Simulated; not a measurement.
# Sb2Cd2Br2S4, PBE: a self-consistent calculation at fixed positions

Program: an electronic-structure code (development build), plane waves with its own PAW datasets. The cell is strained, with displaced atoms. It was generated, and needn't be a real material.

## Input

Lengths are in Å, energies in eV and positions fractional. Keys for the starting density, mixing and convergence are left out.

```yaml
crystal:
  lattice:
    - [0.0342, 3.872805, 0.004063]
    - [6.453509, -1.880122, 0.079817]
    - [0.064985, -0.008355, -9.947602]
  atoms:
    - { symbol: Sb, position: [0.273943, 0.559643, 0.313345] }
    - { symbol: Sb, position: [0.715461, 0.423176, 0.690383] }
    - { symbol: Cd, position: [0.013945, 0.993005, 0.998903] }
    - { symbol: Cd, position: [0.005676, 0.01386, 0.494842] }
    - { symbol: Br, position: [0.380477, 0.72046, 0.928074] }
    - { symbol: Br, position: [0.626871, 0.276587, 0.084728] }
    - { symbol: S, position: [0.346863, 0.702108, 0.55642] }
    - { symbol: S, position: [0.653865, 0.286094, 0.451923] }
    - { symbol: S, position: [0.883678, 0.825351, 0.259695] }
    - { symbol: S, position: [0.103684, 0.169401, 0.744314] }
kpoints:
  mp_grid: { grid: [5, 3, 2], shift: [0.5, 0.5, 0.5] }
magnetization:
  spin_polarized: false
scf:
  occupations: { method: fermi_dirac }
  lower_state_search: "off"
hamiltonian:
  pseudopotentials: { kind: paw }
  xc: pbe
basis:
  ecutwfc: 420
```

## Result

- Free energy: -38657.4874 eV per cell, -3865.7487 eV per atom (its zero depends on the PAW datasets)
- Energy extrapolated to zero smearing: -38657.4874 eV per cell
- Valence electrons: 108
- k-points at the start of the run: 15
- Spin: not polarised

Electrons near each atom are the smooth valence density's integral over a sphere (radii in Å: Sb 1.40, Cd 1.40, Br 1.40, S 1.32). The spheres may overlap, only waves up to 11 Å⁻¹ are summed, and the values aren't ionic charges.

| Atom | Electrons |
|---|---|
| Sb 1 | 12.86 |
| Sb 2 | 12.91 |
| Cd 3 | 18.59 |
| Cd 4 | 18.65 |
| Br 5 | 6.08 |
| Br 6 | 6.06 |
| S 7 | 5.24 |
| S 8 | 5.33 |
| S 9 | 5.27 |
| S 10 | 5.31 |

Long-wave Fourier components of the smooth valence density, as the integral over the cell of the density times exp(-iG·r), in electrons:

| h k l | d, Å | Re | Im |
|---|---|---|---|
| 0 0 1 | 9.948 | -10.2 | -0.53 |
| 0 1 0 | 6.470 | 12.5 | -2.06 |
| 0 1 -1 | 5.439 | -0.81 | 2.87 |
| 0 1 1 | 5.409 | 18.5 | 2.77 |
| 0 0 2 | 4.974 | 20.7 | 1.09 |
| 0 1 -2 | 3.955 | 48.1 | -0.45 |
| 0 1 2 | 3.932 | 29.7 | 1.34 |
| 1 0 0 | 3.728 | 22.3 | -1.63 |
| 1 -1 0 | 3.692 | 22.7 | -0.63 |
| 1 0 -1 | 3.495 | 9.47 | 0.15 |
| 1 0 1 | 3.487 | -9.61 | -1.39 |
| 1 -1 1 | 3.462 | 12.4 | -3.38 |
| 1 -1 -1 | 3.461 | -8.98 | -2.17 |
| 0 0 3 | 3.316 | 15.5 | -1.57 |

This state isn't known to be the ground state.
